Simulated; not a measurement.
# Sb2Hf2S2As, r2SCAN with spin-orbit coupling: a self-consistent calculation at fixed positions

Program: an electronic-structure code (development build), plane waves with its own PAW datasets. The cell is a crystal's, with a point defect. It was generated, and needn't be a real material.

## Input

Lengths are in Å, energies in eV and positions fractional. Keys for the starting density, mixing and convergence are left out.

```yaml
crystal:
  lattice:
    - [4.125286, -0.073702, 0.095044]
    - [-0.073702, 4.0661, -0.069689]
    - [0.209044, -0.153277, 8.941224]
  atoms:
    - { symbol: Sb, position: [0.034449, 0.033579, 0.994988] }
    - { symbol: Sb, position: [0.521964, 0.471841, 0.012672] }
    - { symbol: Hf, position: [0.95325, 0.485202, 0.290061] }
    - { symbol: Hf, position: [0.500973, 0.958248, 0.67941] }
    - { symbol: S, position: [0.022683, 0.488011, 0.624237] }
    - { symbol: S, position: [0.474478, 0.019361, 0.384365] }
    - { symbol: As, position: [0.487993, 0.03671, 0.164691] }
kpoints:
  mp_grid: { grid: [5, 5, 2], shift: [0.0, 0.0, 0.5] }
magnetization:
  noncollinear: true
  spin_orbit: true
scf:
  occupations: { method: fermi_dirac }
hamiltonian:
  pseudopotentials: { kind: paw_fr }
  xc: r2scan
total_charge: -1
basis:
  ecutwfc: 500
```

## Result

- Free energy: -51044.2013 eV per cell, -7292.0288 eV per atom (its zero depends on the PAW datasets)
- Energy extrapolated to zero smearing: -51044.1010 eV per cell
- Valence electrons: 110
- k-points at the start of the run: 25
- Spin: spinor wavefunctions, with every site's spin moment under 0.01 μB

Electrons near each atom are the smooth valence density's integral over a sphere (radii in Å: Sb 1.40, Hf 1.40, S 1.32, As 1.40). The spheres may overlap, only waves up to 11 Å⁻¹ are summed, and the values aren't ionic charges.

| Atom | Electrons |
|---|---|
| Sb 1 | 13.52 |
| Sb 2 | 13.64 |
| Hf 3 | 23.88 |
| Hf 4 | 23.75 |
| S 5 | 5.32 |
| S 6 | 5.82 |
| As 7 | 15.34 |

Long-wave Fourier components of the smooth valence density, as its integral over the cell times exp(-iG·r), in electrons:

| h k l | d, Å | Re | Im |
|---|---|---|---|
| 0 0 1 | 8.930 | 10.5 | -14.3 |
| 0 0 2 | 4.465 | -14.3 | -18.1 |
| 1 0 0 | 4.120 | -12.8 | 3.13 |
| 0 1 0 | 4.062 | 10.7 | -4.34 |
| 1 0 1 | 3.808 | 2.83 | -22.2 |
| 0 1 -1 | 3.745 | 11.1 | -29.4 |
| 1 0 -1 | 3.678 | -6.89 | 18.2 |
| 0 1 1 | 3.653 | -6.51 | 16.1 |
| 1 0 2 | 3.099 | -1.85 | 22.3 |
| 0 1 -2 | 3.056 | -2.01 | 19.1 |
| 0 0 3 | 2.977 | 38.9 | 6.52 |
| 1 0 -2 | 2.962 | 3.48 | -31.6 |
| 0 1 2 | 2.957 | 2.44 | -26.2 |
| 1 -1 0 | 2.944 | -30.6 | -4.78 |

This state isn't known to be the ground state.
